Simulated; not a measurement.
# Cu2Cd, HSE06: a self-consistent calculation at fixed positions

Program: an electronic-structure code (development build), plane waves with its own PAW datasets. The cell is a known structure type with other elements put in, at an estimated volume. It was generated, and needn't be a real material.

## Input

Lengths are in Å, energies in eV and positions fractional. Keys for the starting density, mixing and convergence are left out.

```yaml
crystal:
  lattice:
    - [0.0, 2.792133, 0.0]
    - [2.792133, 0.0, 0.0]
    - [1.396066, 1.396066, -6.53934]
  atoms:
    - { symbol: Cu, position: [0.324, 0.324, 0.352], spin: 1.0 }
    - { symbol: Cu, position: [0.676, 0.676, 0.648], spin: 1.0 }
    - { symbol: Cd, position: [0.0, 0.0, 0.0], spin: 0.0 }
kpoints:
  mp_grid: { grid: [4, 4, 2], shift: [0, 0, 0] }
magnetization:
  spin_polarized: true
scf:
  occupations: { method: fermi_dirac }
hamiltonian:
  pseudopotentials: { kind: paw }
  xc: hse06
basis:
  ecutwfc: 420
```

## Result

The hybrid ran on the mesh above. Its free energy and density were then corrected to a 7×7×3 mesh, by adding the change that a PBE run showed between the two meshes.

- Free energy: -21505.9524 eV per cell, -7168.6508 eV per atom (its zero depends on the PAW datasets)
- Valence electrons: 58
- k-points at the start of the run: 14
- Spin: collinear, with every site's spin moment under 0.01 μB

Electrons near each atom are the smooth valence density's integral over a sphere (radii in Å: Cu 1.40, Cd 1.40). The spheres may overlap, only waves up to 11 Å⁻¹ are summed, and the values aren't ionic charges.

| Atom | Electrons |
|---|---|
| Cu 1 | 18.25 |
| Cu 2 | 18.25 |
| Cd 3 | 18.77 |

Long-wave Fourier components of the smooth valence density, as its integral over the cell times exp(-iG·r), in electrons:

| h k l | d, Å | Re | Im |
|---|---|---|---|
| 0 0 1 | 6.539 | -3.21 | 0.00 |
| 0 0 2 | 3.270 | 5.57 | 0.00 |
| 0 1 1 | 2.731 | 0.03 | 0.00 |
| 1 0 1 | 2.731 | 0.03 | 0.00 |
| 0 1 0 | 2.731 | 0.03 | 0.00 |
| 1 0 0 | 2.731 | 0.03 | 0.00 |
| 0 1 2 | 2.351 | 36.2 | 0.00 |
| 1 0 2 | 2.351 | 36.2 | 0.00 |
| 0 1 -1 | 2.351 | 36.2 | 0.00 |
| 1 0 -1 | 2.351 | 36.2 | 0.00 |
| 0 0 3 | 2.180 | 33.1 | 0.00 |
| 1 1 1 | 1.974 | 31.8 | 0.00 |
| 1 -1 0 | 1.974 | 31.8 | 0.00 |
| 0 1 3 | 1.909 | -7.37 | 0.00 |

This state isn't known to be the ground state.
